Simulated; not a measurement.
# Ag4Mg4As4, a composed functional: a self-consistent calculation at fixed positions

Program: an electronic-structure code (development build), plane waves with its own PAW datasets. The cell is disordered. It was generated, and needn't be a real material.

## Input

Lengths are in Å, energies in eV and positions fractional. Keys for the starting density, mixing and convergence are left out.

```yaml
crystal:
  lattice:
    - [6.272815, -0.529356, 0.374566]
    - [0.648795, 6.332221, 0.082854]
    - [0.023371, -0.057273, 6.443274]
  atoms:
    - { symbol: Ag, position: [0.941831, 0.578777, 0.817206] }
    - { symbol: Ag, position: [0.014837, 0.911685, 0.504294] }
    - { symbol: Ag, position: [0.747965, 0.83654, 0.155706] }
    - { symbol: Ag, position: [0.506278, 0.122831, 0.436094] }
    - { symbol: Mg, position: [0.785057, 0.153107, 0.83309] }
    - { symbol: Mg, position: [0.791069, 0.471722, 0.41854] }
    - { symbol: Mg, position: [0.516361, 0.463427, 0.047097] }
    - { symbol: Mg, position: [0.544767, 0.788285, 0.734489] }
    - { symbol: As, position: [0.132054, 0.637969, 0.175606] }
    - { symbol: As, position: [0.218054, 0.162719, 0.776313] }
    - { symbol: As, position: [0.344602, 0.965112, 0.085949] }
    - { symbol: As, position: [0.216042, 0.444082, 0.497882] }
kpoints:
  mp_grid: { grid: [3, 3, 3], shift: [0.5, 0.0, 0.5] }
magnetization:
  spin_polarized: false
scf:
  occupations: { method: fermi_dirac, width: 0.0867 }
  lower_state_search: "off"
hamiltonian:
  pseudopotentials: { kind: paw }
  xc: { exchange: r2scan, correlation: pbesol }
basis:
  ecutwfc: 500
```

## Result

- Free energy: -57642.2034 eV per cell, -4803.5169 eV per atom (its zero depends on the PAW datasets)
- Energy extrapolated to zero smearing: -57642.1596 eV per cell
- Valence electrons: 176
- k-points at the start of the run: 14
- Spin: not polarised

Electrons near each atom are the smooth valence density's integral over a sphere (radii in Å: Ag 1.40, Mg 1.40, As 1.40). The spheres may overlap, only waves up to 11 Å⁻¹ are summed, and the values aren't ionic charges.

| Atom | Electrons |
|---|---|
| Ag 1 | 18.08 |
| Ag 2 | 17.98 |
| Ag 3 | 18.09 |
| Ag 4 | 18.06 |
| Mg 5 | 8.86 |
| Mg 6 | 8.85 |
| Mg 7 | 8.82 |
| Mg 8 | 8.83 |
| As 9 | 14.20 |
| As 10 | 14.12 |
| As 11 | 14.07 |
| As 12 | 14.10 |

Long-wave Fourier components of the smooth valence density, as the integral over the cell of the density times exp(-iG·r), in electrons:

| h k l | d, Å | Re | Im |
|---|---|---|---|
| 0 0 1 | 6.430 | -5.66 | -0.99 |
| 0 1 0 | 6.365 | 9.21 | 14.7 |
| 1 0 0 | 6.292 | 9.63 | -4.41 |
| 1 0 1 | 4.648 | -6.27 | 20.7 |
| 0 1 1 | 4.531 | 12.7 | 13.2 |
| 1 1 0 | 4.516 | -33.5 | 19.9 |
| 0 1 -1 | 4.516 | -20.4 | 20.3 |
| 1 -1 0 | 4.434 | -4.95 | -20.2 |
| 1 0 -1 | 4.361 | -8.96 | -6.79 |
| 1 1 1 | 3.783 | 18.3 | -22.1 |
| 1 -1 1 | 3.725 | -7.78 | 10.3 |
| 1 1 -1 | 3.615 | -24.0 | -11.0 |
| 1 -1 -1 | 3.580 | 0.89 | -1.70 |
| 0 0 2 | 3.215 | 6.96 | -0.56 |

This state isn't known to be the ground state.
